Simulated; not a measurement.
# F2, a composed functional: a self-consistent calculation at fixed positions

Program: an electronic-structure code (development build), plane waves with its own PAW datasets. The system is an isolated atom, molecule or cluster in a periodic box.

## Input

Lengths are in Å, energies in eV and positions fractional. Keys for the starting density, mixing and convergence are left out.

```yaml
crystal:
  lattice:
    - [8.820447, 0.0, 0.0]
    - [0.0, 11.303207, 0.0]
    - [0.0, 0.0, 9.955632]
  atoms:
    - { symbol: F, position: [0.08851, 0.19258, 0.604073] }
    - { symbol: F, position: [0.089997, 0.16401, 0.510543] }
kpoints:
  mp_grid: { grid: [1, 1, 1], shift: [0.0, 0.0, 0.0] }
magnetization:
  spin_polarized: false
scf:
  occupations: { method: fermi_dirac }
  lower_state_search: "off"
hamiltonian:
  pseudopotentials: { kind: paw }
  xc: { exchange: r2scan, correlation: pbe }
basis:
  ecutwfc: 500
```

## Result

- Free energy: -1605.5704 eV per cell, -802.7852 eV per atom (its zero depends on the PAW datasets)
- Energy extrapolated to zero smearing: -1605.5704 eV per cell
- Valence electrons: 14
- k-points at the start of the run: 1
- Spin: not polarised

Electrons near each atom are the smooth valence density's integral over a sphere (radii in Å: F 0.96). The spheres may overlap, only waves up to 11 Å⁻¹ are summed, and the values aren't ionic charges.

| Atom | Electrons |
|---|---|
| F 1 | 8.44 |
| F 2 | 8.44 |

Long-wave Fourier components of the smooth valence density, as its integral over the cell times exp(-iG·r), in electrons:

| h k l | d, Å | Re | Im |
|---|---|---|---|
| 0 1 0 | 11.303 | 5.95 | -12.3 |
| 0 0 1 | 9.956 | -12.2 | 4.59 |
| 1 0 0 | 8.820 | 11.5 | -7.20 |
| 0 1 1 | 7.471 | -1.11 | 12.3 |
| 0 1 -1 | 7.471 | -9.47 | 9.00 |
| 1 1 0 | 6.954 | -1.45 | -13.1 |
| 1 -1 0 | 6.954 | 11.2 | 7.01 |
| 1 0 1 | 6.602 | -7.63 | 10.0 |
| 1 0 -1 | 6.602 | -12.3 | 2.51 |
| 1 1 1 | 5.701 | 5.42 | 10.7 |
| 1 1 -1 | 5.701 | -3.12 | 12.2 |
| 1 -1 1 | 5.701 | -12.4 | -2.51 |
| 1 -1 -1 | 5.701 | -7.23 | -9.48 |
| 0 2 0 | 5.652 | -7.88 | -9.95 |

This state isn't known to be the ground state.
